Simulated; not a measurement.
# ZrTe, a composed functional: a self-consistent calculation at fixed positions

Program: an electronic-structure code (development build), plane waves with its own PAW datasets. The cell is a known structure type with other elements put in, at an estimated volume. It was generated, and needn't be a real material.

## Input

Lengths are in Å, energies in eV and positions fractional. Keys for the starting density, mixing and convergence are left out.

```yaml
crystal:
  lattice:
    - [3.459405, 0.0, 0.0]
    - [0.0, 3.459405, 0.0]
    - [0.0, 0.0, 3.459405]
  atoms:
    - { symbol: Zr, position: [0.0, 0.0, 0.0] }
    - { symbol: Te, position: [0.5, 0.5, 0.5] }
kpoints:
  mp_grid: { grid: [3, 3, 3], shift: [0, 0, 0] }
magnetization:
  spin_polarized: false
scf:
  occupations: { method: fermi_dirac }
hamiltonian:
  pseudopotentials: { kind: paw }
  xc: { preset: r2scan0, exx: 0.287 }
basis:
  ecutwfc: 500
```

## Result

The hybrid ran on the mesh above. Its free energy and density were then corrected to a 5×5×5 mesh, by adding the change that an r2SCAN run showed between the two meshes.

- Free energy: -11190.6118 eV per cell, -5595.3059 eV per atom (its zero depends on the PAW datasets)
- Valence electrons: 28
- k-points at the start of the run: 4
- Spin: not polarised

Electrons near each atom are the smooth valence density's integral over a sphere (radii in Å: Zr 1.40, Te 1.40). The spheres may overlap, only waves up to 11 Å⁻¹ are summed, and the values aren't ionic charges.

| Atom | Electrons |
|---|---|
| Zr 1 | 10.04 |
| Te 2 | 14.43 |

Long-wave Fourier components of the smooth valence density, as the integral over the cell of the density times exp(-iG·r), in electrons:

| h k l | d, Å | Re | Im |
|---|---|---|---|
| 0 0 1 | 3.459 | -3.69 | 0.00 |
| 0 1 0 | 3.459 | -3.69 | 0.00 |
| 1 0 0 | 3.459 | -3.69 | 0.00 |
| 0 1 1 | 2.446 | 12.1 | 0.00 |
| 0 1 -1 | 2.446 | 12.1 | 0.00 |
| 1 0 1 | 2.446 | 12.1 | 0.00 |
| 1 0 -1 | 2.446 | 12.1 | 0.00 |
| 1 1 0 | 2.446 | 12.1 | 0.00 |
| 1 -1 0 | 2.446 | 12.1 | 0.00 |
| 1 1 1 | 1.997 | -2.92 | 0.00 |
| 1 1 -1 | 1.997 | -2.92 | 0.00 |
| 1 -1 1 | 1.997 | -2.92 | 0.00 |
| 1 -1 -1 | 1.997 | -2.92 | 0.00 |
| 0 0 2 | 1.730 | 7.18 | 0.00 |

A later search on this cell and these settings reached a state 41 meV per atom lower, so the state above isn't the ground state.
